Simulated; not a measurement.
# Ge2Au2Dy2, PBE: a self-consistent calculation at fixed positions

Program: an electronic-structure code (development build), plane waves with its own PAW datasets. The cell matches entry 1510120 of the Crystallography Open Database, at 1.046 times its volume per atom.

## Input

Lengths are in Å, energies in eV and positions fractional. Keys for the starting density, mixing and convergence are left out.

```yaml
crystal:
  lattice:
    - [4.47828332, 0.0, 0.0]
    - [-2.23914166, 3.87830909, 0.0]
    - [0.0, 0.0, 7.39815246]
  atoms:
    - { symbol: Ge, position: [0.3333, 0.6667, 0.48] }
    - { symbol: Ge, position: [0.6666, 0.3333, 0.98] }
    - { symbol: Au, position: [0.3333, 0.6667, 0.046] }
    - { symbol: Au, position: [0.6666, 0.3333, 0.546] }
    - { symbol: Dy, position: [0.0, 0.0, 0.0] }
    - { symbol: Dy, position: [0.0, 0.0, 0.5] }
kpoints:
  mp_grid: { grid: [5, 5, 3], shift: [0.0, 0.0, 0.5] }
magnetization:
  spin_polarized: true
scf:
  occupations: { method: fermi_dirac }
hamiltonian:
  pseudopotentials: { kind: paw }
  xc: pbe
basis:
  ecutwfc: 420
```

## Result

- Free energy: -56096.5148 eV per cell, -9349.4191 eV per atom (its zero depends on the PAW datasets)
- Energy extrapolated to zero smearing: -56096.3519 eV per cell
- Valence electrons: 106
- k-points at the start of the run: 24
- Spin: collinear
- Total spin moment of the cell: about 9.6 μB

Electrons near each atom are the smooth valence density's integral over a sphere (radii in Å: Ge 1.40, Au 1.40, Dy 1.40). The spheres may overlap, only waves up to 11 Å⁻¹ are summed, and the values aren't ionic charges. The spin moments are the program's own, from other spheres that don't overlap.

| Atom | Electrons | Spin moment, μB |
|---|---|---|
| Ge 1 | 13.28 | -0.04 |
| Ge 2 | 13.28 | -0.04 |
| Au 3 | 18.22 | 0.00 |
| Au 4 | 18.22 | 0.00 |
| Dy 5 | 18.39 | 4.66 |
| Dy 6 | 18.39 | 4.66 |

Long-wave Fourier components of the smooth valence density, as its integral over the cell times exp(-iG·r), in electrons:

| h k l | d, Å | Re | Im |
|---|---|---|---|
| 0 1 0 | 3.878 | 4.25 | 0.00 |
| 1 0 0 | 3.878 | 4.24 | -0.01 |
| 1 -1 0 | 3.878 | 4.24 | -0.01 |
| 0 0 2 | 3.699 | 72.8 | -9.57 |
| 0 1 1 | 3.435 | 8.65 | 3.76 |
| 0 1 -1 | 3.435 | -8.65 | 3.76 |
| 1 0 1 | 3.435 | -8.65 | -3.76 |
| 1 0 -1 | 3.435 | 8.65 | -3.76 |
| 1 -1 1 | 3.435 | 8.65 | 3.76 |
| 1 -1 -1 | 3.435 | -8.65 | 3.76 |
| 0 1 2 | 2.677 | 5.82 | 3.42 |
| 0 1 -2 | 2.677 | 5.82 | -3.42 |
| 1 0 2 | 2.677 | 5.81 | 3.41 |
| 1 0 -2 | 2.677 | 5.81 | -3.42 |

This state isn't known to be the ground state. An open f shell has many self-consistent states, and a run often ends in a higher one.
